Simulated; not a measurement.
# PYb, r2SCAN with spin-orbit coupling: a self-consistent calculation at fixed positions

Program: an electronic-structure code (development build), plane waves with its own PAW datasets. The cell is a known structure type with other elements put in, then strained and with its atoms displaced. It was generated, and needn't be a real material.

## Input

Lengths are in Å, energies in eV and positions fractional. Keys for the starting density, mixing and convergence are left out.

```yaml
crystal:
  lattice:
    - [0.006182, 2.789118, 2.801973]
    - [2.784536, -0.009463, 2.817618]
    - [2.738145, 2.758372, 0.036928]
  atoms:
    - { symbol: P, position: [0.529034, 0.499576, 0.465613] }
    - { symbol: Yb, position: [0.046327, 0.055541, 0.934343] }
kpoints:
  mp_grid: { grid: [6, 6, 6], shift: [0.5, 0.5, 0.5] }
magnetization:
  noncollinear: true
  spin_orbit: true
scf:
  occupations: { method: fermi_dirac }
hamiltonian:
  pseudopotentials: { kind: paw_fr }
  xc: r2scan
basis:
  ecutwfc: 500
```

## Result

- Free energy: -14543.7663 eV per cell, -7271.8831 eV per atom (its zero depends on the PAW datasets)
- Energy extrapolated to zero smearing: -14543.6830 eV per cell
- Valence electrons: 29
- k-points at the start of the run: 108
- Spin: spinor wavefunctions, with every site's spin moment under 0.01 μB

Electrons near each atom are the smooth valence density's integral over a sphere (radii in Å: P 1.39, Yb 1.40). The spheres may overlap, only waves up to 11 Å⁻¹ are summed, and the values aren't ionic charges.

| Atom | Electrons |
|---|---|
| P 1 | 4.69 |
| Yb 2 | 22.06 |

Long-wave Fourier components of the smooth valence density, as its integral over the cell times exp(-iG·r), in electrons:

| h k l | d, Å | Re | Im |
|---|---|---|---|
| 0 1 0 | 3.233 | 13.9 | -5.87 |
| 1 1 1 | 3.218 | 14.4 | -3.94 |
| 1 0 0 | 3.209 | 14.2 | -4.50 |
| 0 0 1 | 3.161 | 13.4 | 6.33 |
| 1 1 0 | 2.791 | 14.1 | -9.58 |
| 1 0 1 | 2.778 | 17.0 | 1.93 |
| 0 1 1 | 2.758 | 16.9 | 1.32 |
| 1 2 1 | 1.980 | 10.1 | -6.35 |
| 2 1 1 | 1.977 | 10.4 | -5.82 |
| 1 -1 0 | 1.972 | 11.9 | 0.62 |
| 0 1 -1 | 1.961 | 8.61 | -8.03 |
| 1 0 -1 | 1.943 | 8.92 | -7.49 |
| 1 1 2 | 1.943 | 11.5 | 2.16 |
| 2 2 1 | 1.691 | 6.34 | -7.37 |

A later search on this cell and these settings reached a state 1.5 meV per atom lower, so the state above isn't the ground state.
